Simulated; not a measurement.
# Se4SnCdRu2, PBE: a self-consistent calculation at fixed positions

Program: an electronic-structure code (development build), plane waves with its own PAW datasets. The cell is a known structure type with other elements put in, at an estimated volume. It was generated, and needn't be a real material.

## Input

Lengths are in Å, energies in eV and positions fractional. Keys for the starting density, mixing and convergence are left out.

```yaml
crystal:
  lattice:
    - [0.0, 5.833931, 0.0]
    - [5.833931, 0.0, 0.0]
    - [2.916965, 2.916965, -5.702176]
  atoms:
    - { symbol: Se, position: [0.39975, 0.39975, 0.7247] }
    - { symbol: Se, position: [0.60025, 0.12445, 0.2753] }
    - { symbol: Se, position: [0.87555, 0.87555, 0.7247] }
    - { symbol: Se, position: [0.12445, 0.60025, 0.2753] }
    - { symbol: Sn, position: [0.5, 0.5, 0.0] }
    - { symbol: Cd, position: [0.0, 0.0, 0.0] }
    - { symbol: Ru, position: [0.75, 0.25, 0.5] }
    - { symbol: Ru, position: [0.25, 0.75, 0.5] }
kpoints:
  mp_grid: { grid: [4, 4, 3], shift: [0.0, 0.0, 0.0] }
magnetization:
  spin_polarized: false
scf:
  occupations: { method: cold, width: 0.0686 }
  lower_state_search: "off"
hamiltonian:
  pseudopotentials: { kind: paw }
  xc: pbe
basis:
  ecutwfc: 420
```

## Result

- Free energy: -47911.3463 eV per cell, -5988.9183 eV per atom (its zero depends on the PAW datasets)
- Energy extrapolated to zero smearing: -47911.3473 eV per cell
- Valence electrons: 130
- k-points at the start of the run: 17
- Spin: not polarised

Electrons near each atom are the smooth valence density's integral over a sphere (radii in Å: Se 1.40, Sn 1.40, Cd 1.40, Ru 1.40). The spheres may overlap, only waves up to 11 Å⁻¹ are summed, and the values aren't ionic charges.

| Atom | Electrons |
|---|---|
| Se 1 | 15.25 |
| Se 2 | 15.25 |
| Se 3 | 15.24 |
| Se 4 | 15.25 |
| Sn 5 | 12.46 |
| Cd 6 | 18.75 |
| Ru 7 | 15.21 |
| Ru 8 | 15.21 |

Long-wave Fourier components of the smooth valence density, as its integral over the cell times exp(-iG·r), in electrons:

| h k l | d, Å | Re | Im |
|---|---|---|---|
| 0 0 1 | 5.702 | -7.27 | 0.00 |
| 0 1 0 | 5.194 | 3.21 | 0.00 |
| 1 0 0 | 5.194 | 3.21 | 0.00 |
| 0 1 1 | 5.194 | 3.21 | 0.00 |
| 1 0 1 | 5.194 | 3.21 | 0.00 |
| 1 1 1 | 4.125 | 2.06 | 0.01 |
| 1 -1 0 | 4.125 | 2.05 | 0.00 |
| 1 1 0 | 3.342 | 44.3 | 45.5 |
| 1 1 2 | 3.342 | 44.3 | -45.5 |
| 1 -1 1 | 3.342 | 44.3 | 45.5 |
| 1 -1 -1 | 3.342 | 44.3 | -45.5 |
| 0 1 -1 | 3.185 | 8.40 | 0.00 |
| 1 0 -1 | 3.185 | 8.40 | 0.00 |
| 0 1 2 | 3.185 | 8.41 | 0.00 |

This state isn't known to be the ground state.
